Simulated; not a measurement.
# SmIn3, PBE0: a self-consistent calculation at fixed positions

Program: an electronic-structure code (development build), plane waves with its own PAW datasets. The cell is a known structure type with other elements put in, at an estimated volume. It was generated, and needn't be a real material.

## Input

Lengths are in Å, energies in eV and positions fractional. Keys for the starting density, mixing and convergence are left out.

```yaml
crystal:
  lattice:
    - [4.710331, 0.0, 0.0]
    - [0.0, 4.710331, 0.0]
    - [0.0, 0.0, 4.710331]
  atoms:
    - { symbol: Sm, position: [0.0, 0.0, 0.0] }
    - { symbol: In, position: [0.0, 0.5, 0.5] }
    - { symbol: In, position: [0.5, 0.0, 0.5] }
    - { symbol: In, position: [0.5, 0.5, 0.0] }
kpoints:
  mp_grid: { grid: [2, 2, 2], shift: [0, 0, 0] }
magnetization:
  spin_polarized: false
scf:
  occupations: { method: fermi_dirac, width: 0.0609 }
hamiltonian:
  pseudopotentials: { kind: paw }
  xc: pbe0
basis:
  ecutwfc: 420
```

## Result

The hybrid ran on the mesh above. Its free energy and density were then corrected to a 4×4×4 mesh, by adding the change that a PBE run showed between the two meshes.

- Free energy: -25044.4003 eV per cell, -6261.1001 eV per atom (its zero depends on the PAW datasets)
- Valence electrons: 55
- Spin: not polarised

Electrons near each atom are the smooth valence density's integral over a sphere (radii in Å: Sm 1.40, In 1.40). The spheres may overlap, only waves up to 11 Å⁻¹ are summed, and the values aren't ionic charges.

| Atom | Electrons |
|---|---|
| Sm 1 | 13.77 |
| In 2 | 11.44 |
| In 3 | 11.45 |
| In 4 | 11.43 |

Long-wave Fourier components of the smooth valence density, as its integral over the cell times exp(-iG·r), in electrons:

| h k l | d, Å | Re | Im |
|---|---|---|---|
| 0 0 1 | 4.710 | 1.87 | 0.00 |
| 0 1 0 | 4.710 | 1.93 | 0.00 |
| 1 0 0 | 4.710 | 1.97 | 0.00 |
| 0 1 1 | 3.331 | 1.26 | 0.00 |
| 0 1 -1 | 3.331 | 1.26 | 0.00 |
| 1 0 1 | 3.331 | 1.29 | 0.00 |
| 1 0 -1 | 3.331 | 1.29 | 0.00 |
| 1 1 0 | 3.331 | 1.27 | 0.00 |
| 1 -1 0 | 3.331 | 1.27 | 0.00 |
| 1 1 1 | 2.720 | 28.4 | 0.00 |
| 1 1 -1 | 2.720 | 28.4 | 0.00 |
| 1 -1 1 | 2.720 | 28.4 | 0.00 |
| 1 -1 -1 | 2.720 | 28.4 | 0.00 |
| 0 0 2 | 2.355 | 24.2 | 0.00 |

A later search on this cell and these settings reached a lower state, so the state above isn't the ground state.
